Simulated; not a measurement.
# Os2Cr5, a composed functional: a self-consistent calculation at fixed positions

Program: an electronic-structure code (development build), plane waves with its own PAW datasets. The cell is a crystal's, with a point defect. It was generated, and needn't be a real material.

## Input

Lengths are in Å, energies in eV and positions fractional. Keys for the starting density, mixing and convergence are left out.

```yaml
crystal:
  lattice:
    - [4.691749, 0.013742, -0.015558]
    - [0.013742, 4.679368, 0.006613]
    - [-0.015558, 0.006613, 4.656099]
  atoms:
    - { symbol: Os, position: [0.000996, 0.03738, 0.966778] }
    - { symbol: Os, position: [0.456741, 0.458368, 0.495636] }
    - { symbol: Cr, position: [0.26206, 0.987198, 0.501403] }
    - { symbol: Cr, position: [0.555045, 0.773842, 0.975864] }
    - { symbol: Cr, position: [0.755765, 0.033368, 0.497294] }
    - { symbol: Cr, position: [0.038572, 0.508532, 0.758598] }
    - { symbol: Cr, position: [0.011541, 0.490996, 0.270145] }
kpoints:
  mp_grid: { grid: [4, 4, 4], shift: [0.0, 0.5, 0.5] }
magnetization:
  spin_polarized: false
scf:
  occupations: { method: cold, width: 0.1605 }
  lower_state_search: "off"
hamiltonian:
  pseudopotentials: { kind: paw }
  xc: { exchange: r2scan, correlation: pbesol }
basis:
  ecutwfc: 500
```

## Result

- Free energy: -39747.1580 eV per cell, -5678.1654 eV per atom (its zero depends on the PAW datasets)
- Energy extrapolated to zero smearing: -39747.1572 eV per cell
- Valence electrons: 102
- k-points at the start of the run: 32
- Spin: not polarised

Electrons near each atom are the smooth valence density's integral over a sphere (radii in Å: Os 1.40, Cr 1.40). The spheres may overlap, only waves up to 11 Å⁻¹ are summed, and the values aren't ionic charges.

| Atom | Electrons |
|---|---|
| Os 1 | 15.08 |
| Os 2 | 15.15 |
| Cr 3 | 13.93 |
| Cr 4 | 13.34 |
| Cr 5 | 13.86 |
| Cr 6 | 14.01 |
| Cr 7 | 13.89 |

Long-wave Fourier components of the smooth valence density, as its integral over the cell times exp(-iG·r), in electrons:

| h k l | d, Å | Re | Im |
|---|---|---|---|
| 1 0 0 | 4.692 | 12.0 | -3.11 |
| 0 1 0 | 4.679 | 1.58 | 3.77 |
| 0 0 1 | 4.656 | -12.9 | 4.01 |
| 1 1 0 | 3.323 | -3.52 | -3.20 |
| 1 0 -1 | 3.316 | 8.41 | 5.26 |
| 0 1 1 | 3.305 | -0.62 | 13.8 |
| 1 -1 0 | 3.303 | -1.36 | 15.3 |
| 0 1 -1 | 3.296 | 3.80 | 8.99 |
| 1 0 1 | 3.294 | 11.0 | 6.63 |
| 1 1 -1 | 2.708 | -4.34 | -14.2 |
| 1 -1 -1 | 2.703 | 6.76 | 8.26 |
| 1 1 1 | 2.701 | -5.33 | -12.0 |
| 1 -1 1 | 2.686 | 2.84 | 11.6 |
| 2 0 0 | 2.346 | 17.4 | -4.48 |

This state isn't known to be the ground state.
